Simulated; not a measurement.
# LuFe2O4, r2SCAN +U: a self-consistent calculation at fixed positions

Program: an electronic-structure code (development build), plane waves with its own PAW datasets. The cell matches entry 9007824 of the Crystallography Open Database, at 1.002 times its volume per atom.

## Input

Lengths are in Å, energies in eV and positions fractional. Keys for the starting density, mixing and convergence are left out.

```yaml
crystal:
  lattice:
    - [1.72130232, 0.99379869, 8.43157976]
    - [-1.72130232, 0.99379869, 8.43157976]
    - [0.0, -1.98758738, 8.43157976]
  atoms:
    - { symbol: Lu, position: [0.0, 0.0, 0.0] }
    - { symbol: Fe, position: [0.21518, 0.21518, 0.21518] }
    - { symbol: Fe, position: [0.78482, 0.78482, 0.78482] }
    - { symbol: O, position: [0.1281, 0.1281, 0.1281] }
    - { symbol: O, position: [0.8719, 0.8719, 0.8719] }
    - { symbol: O, position: [0.2926, 0.2926, 0.2926] }
    - { symbol: O, position: [0.7074, 0.7074, 0.7074] }
kpoints:
  mp_grid: { grid: [6, 6, 6], shift: [0.5, 0.5, 0.5] }
magnetization:
  spin_polarized: true
scf:
  occupations: { method: fermi_dirac }
hamiltonian:
  pseudopotentials: { kind: paw }
  xc: r2scan
  hubbard:
    projectors: all-electron-ortho-atomic
    sites: [{ species: Fe, l: d, u_eff: 5.05 }]
basis:
  ecutwfc: 500
```

## Result

- Free energy: -25992.4857 eV per cell, -3713.2122 eV per atom (its zero depends on the PAW datasets)
- Energy extrapolated to zero smearing: -25992.4723 eV per cell
- Valence electrons: 81
- k-points at the start of the run: 108 (the crystal's symmetry wasn't imposed)
- Spin: collinear
- Total spin moment of the cell: about 9.0 μB

Electrons near each atom are the smooth valence density's integral over a sphere (radii in Å: Lu 1.40, Fe 1.40, O 0.95). The spheres may overlap, only waves up to 11 Å⁻¹ are summed, and the values aren't ionic charges. The spin moments are the program's own, from other spheres that don't overlap.

| Atom | Electrons | Spin moment, μB |
|---|---|---|
| Lu 1 | 23.08 | 0.01 |
| Fe 2 | 15.60 | 3.71 |
| Fe 3 | 15.60 | 3.71 |
| O 4 | 5.77 | 0.27 |
| O 5 | 5.77 | 0.27 |
| O 6 | 5.81 | 0.07 |
| O 7 | 5.81 | 0.07 |

Long-wave Fourier components of the smooth valence density, as its integral over the cell times exp(-iG·r), in electrons:

| h k l | d, Å | Re | Im |
|---|---|---|---|
| 1 1 1 | 8.432 | 4.77 | 0.00 |
| 2 2 2 | 4.216 | 15.1 | 0.00 |
| 0 0 1 | 2.961 | 25.8 | 0.00 |
| 0 1 0 | 2.961 | 25.8 | 0.00 |
| 1 0 0 | 2.961 | 25.8 | 0.00 |
| 1 1 0 | 2.902 | -11.1 | 0.00 |
| 0 1 1 | 2.902 | -11.1 | 0.00 |
| 1 0 1 | 2.902 | -11.1 | 0.00 |
| 3 3 3 | 2.811 | 35.8 | 0.00 |
| 1 1 2 | 2.697 | 25.3 | 0.00 |
| 1 2 1 | 2.697 | 25.3 | 0.00 |
| 2 1 1 | 2.697 | 25.3 | 0.00 |
| 2 2 1 | 2.568 | 20.7 | 0.00 |
| 1 2 2 | 2.568 | 20.6 | 0.00 |

This state isn't known to be the ground state.
